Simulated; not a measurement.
# Br6WTe2, revPBE: a self-consistent calculation at fixed positions

Program: an electronic-structure code (development build), plane waves with its own PAW datasets. The cell is a known structure type with other elements put in, then strained and with its atoms displaced. It was generated, and needn't be a real material.

## Input

Lengths are in Å, energies in eV and positions fractional. Keys for the starting density, mixing and convergence are left out.

```yaml
crystal:
  lattice:
    - [-0.011072, 4.853458, 4.787604]
    - [4.999442, -0.107135, 4.883666]
    - [4.961762, 4.91184, -0.069454]
  atoms:
    - { symbol: Br, position: [0.76923, 0.26074, 0.234518] }
    - { symbol: Br, position: [0.241815, 0.737418, 0.260256] }
    - { symbol: Br, position: [0.262804, 0.743676, 0.74824] }
    - { symbol: Br, position: [0.739126, 0.240374, 0.752022] }
    - { symbol: Br, position: [0.24323, 0.262612, 0.763175] }
    - { symbol: Br, position: [0.742414, 0.733227, 0.253527] }
    - { symbol: W, position: [0.488751, 0.513312, 0.503421] }
    - { symbol: Te, position: [0.258455, 0.254001, 0.250457] }
    - { symbol: Te, position: [0.759075, 0.757714, 0.735859] }
kpoints:
  mp_grid: { grid: [3, 3, 3], shift: [0.5, 0.5, 0.5] }
magnetization:
  spin_polarized: false
scf:
  occupations: { method: fermi_dirac }
  lower_state_search: "off"
hamiltonian:
  pseudopotentials: { kind: paw }
  xc: revpbe
basis:
  ecutwfc: 420
```

## Result

- Free energy: -41091.2246 eV per cell, -4565.6916 eV per atom (its zero depends on the PAW datasets)
- Energy extrapolated to zero smearing: -41091.1215 eV per cell
- Valence electrons: 88
- k-points at the start of the run: 14
- Spin: not polarised

Electrons near each atom are the smooth valence density's integral over a sphere (radii in Å: Br 1.40, W 1.40, Te 1.40). The spheres may overlap, only waves up to 11 Å⁻¹ are summed, and the values aren't ionic charges.

| Atom | Electrons |
|---|---|
| Br 1 | 6.04 |
| Br 2 | 6.12 |
| Br 3 | 6.15 |
| Br 4 | 6.09 |
| Br 5 | 6.14 |
| Br 6 | 6.21 |
| W 7 | 12.68 |
| Te 8 | 13.81 |
| Te 9 | 13.82 |

Long-wave Fourier components of the smooth valence density, as its integral over the cell times exp(-iG·r), in electrons:

| h k l | d, Å | Re | Im |
|---|---|---|---|
| 0 1 0 | 5.786 | -12.8 | 0.88 |
| 0 0 1 | 5.728 | -12.2 | 0.22 |
| 1 0 0 | 5.636 | -11.2 | -0.80 |
| 1 1 1 | 5.619 | -12.4 | 0.31 |
| 0 1 1 | 4.986 | -4.97 | -1.79 |
| 1 0 1 | 4.934 | -4.87 | 0.09 |
| 1 1 0 | 4.868 | -4.89 | 1.74 |
| 0 1 -1 | 3.525 | 22.1 | -3.97 |
| 1 -1 0 | 3.524 | 22.2 | 1.90 |
| 1 2 1 | 3.492 | 22.2 | -1.32 |
| 1 1 2 | 3.490 | 22.1 | -1.29 |
| 1 0 -1 | 3.474 | 22.0 | -0.16 |
| 2 1 1 | 3.408 | 21.9 | -4.33 |
| 0 2 1 | 3.019 | -7.59 | 1.40 |

This state isn't known to be the ground state.
